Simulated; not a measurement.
# Ba2PdO6W, r2SCAN: a self-consistent calculation at fixed positions

Program: an electronic-structure code (development build), plane waves with its own PAW datasets. The cell is a known structure type with other elements put in, then strained and with its atoms displaced. It was generated, and needn't be a real material.

## Input

Lengths are in Å, energies in eV and positions fractional. Keys for the starting density, mixing and convergence are left out.

```yaml
crystal:
  lattice:
    - [0.02914, 4.078176, 4.144628]
    - [4.004895, 0.035006, 4.138762]
    - [3.980563, 4.047978, 0.059338]
  atoms:
    - { symbol: Ba, position: [0.254979, 0.248826, 0.258104] }
    - { symbol: Ba, position: [0.728226, 0.754125, 0.739609] }
    - { symbol: Pd, position: [0.999232, 0.018682, 0.991529] }
    - { symbol: O, position: [0.725677, 0.251894, 0.264034] }
    - { symbol: O, position: [0.26598, 0.745427, 0.250538] }
    - { symbol: O, position: [0.248182, 0.744634, 0.734533] }
    - { symbol: O, position: [0.742707, 0.265646, 0.75446] }
    - { symbol: O, position: [0.25004, 0.246064, 0.743636] }
    - { symbol: O, position: [0.738798, 0.746799, 0.257886] }
    - { symbol: W, position: [0.513501, 0.489739, 0.493071] }
kpoints:
  mp_grid: { grid: [4, 4, 4], shift: [0.5, 0.5, 0.0] }
magnetization:
  spin_polarized: false
scf:
  occupations: { method: fermi_dirac }
  lower_state_search: "off"
hamiltonian:
  pseudopotentials: { kind: paw }
  xc: r2scan
basis:
  ecutwfc: 500
```

## Result

- Free energy: -32730.0354 eV per cell, -3273.0035 eV per atom (its zero depends on the PAW datasets)
- Energy extrapolated to zero smearing: -32729.9760 eV per cell
- Valence electrons: 88
- k-points at the start of the run: 32
- Spin: not polarised

Electrons near each atom are the smooth valence density's integral over a sphere (radii in Å: Ba 1.40, Pd 1.40, O 0.95, W 1.40). The spheres may overlap, only waves up to 11 Å⁻¹ are summed, and the values aren't ionic charges.

| Atom | Electrons |
|---|---|
| Ba 1 | 7.42 |
| Ba 2 | 7.42 |
| Pd 3 | 17.73 |
| O 4 | 5.83 |
| O 5 | 5.74 |
| O 6 | 5.74 |
| O 7 | 5.77 |
| O 8 | 5.75 |
| O 9 | 5.73 |
| W 10 | 13.11 |

Long-wave Fourier components of the smooth valence density, as its integral over the cell times exp(-iG·r), in electrons:

| h k l | d, Å | Re | Im |
|---|---|---|---|
| 1 1 1 | 4.717 | 5.73 | -1.05 |
| 1 0 0 | 4.671 | 1.62 | 0.73 |
| 0 1 0 | 4.664 | 3.76 | -2.27 |
| 0 0 1 | 4.627 | 2.48 | 0.37 |
| 1 1 0 | 4.111 | 22.8 | -2.50 |
| 1 0 1 | 4.045 | 23.0 | 1.46 |
| 0 1 1 | 3.978 | 22.8 | -0.37 |
| 2 1 1 | 2.907 | 15.5 | 1.35 |
| 1 2 1 | 2.878 | 15.2 | -3.72 |
| 0 1 -1 | 2.861 | 15.1 | -1.86 |
| 1 0 -1 | 2.840 | 15.3 | -2.24 |
| 1 1 2 | 2.838 | 15.2 | 1.08 |
| 1 -1 0 | 2.835 | 15.1 | 0.15 |
| 2 2 1 | 2.488 | 3.31 | -1.73 |

This state isn't known to be the ground state.
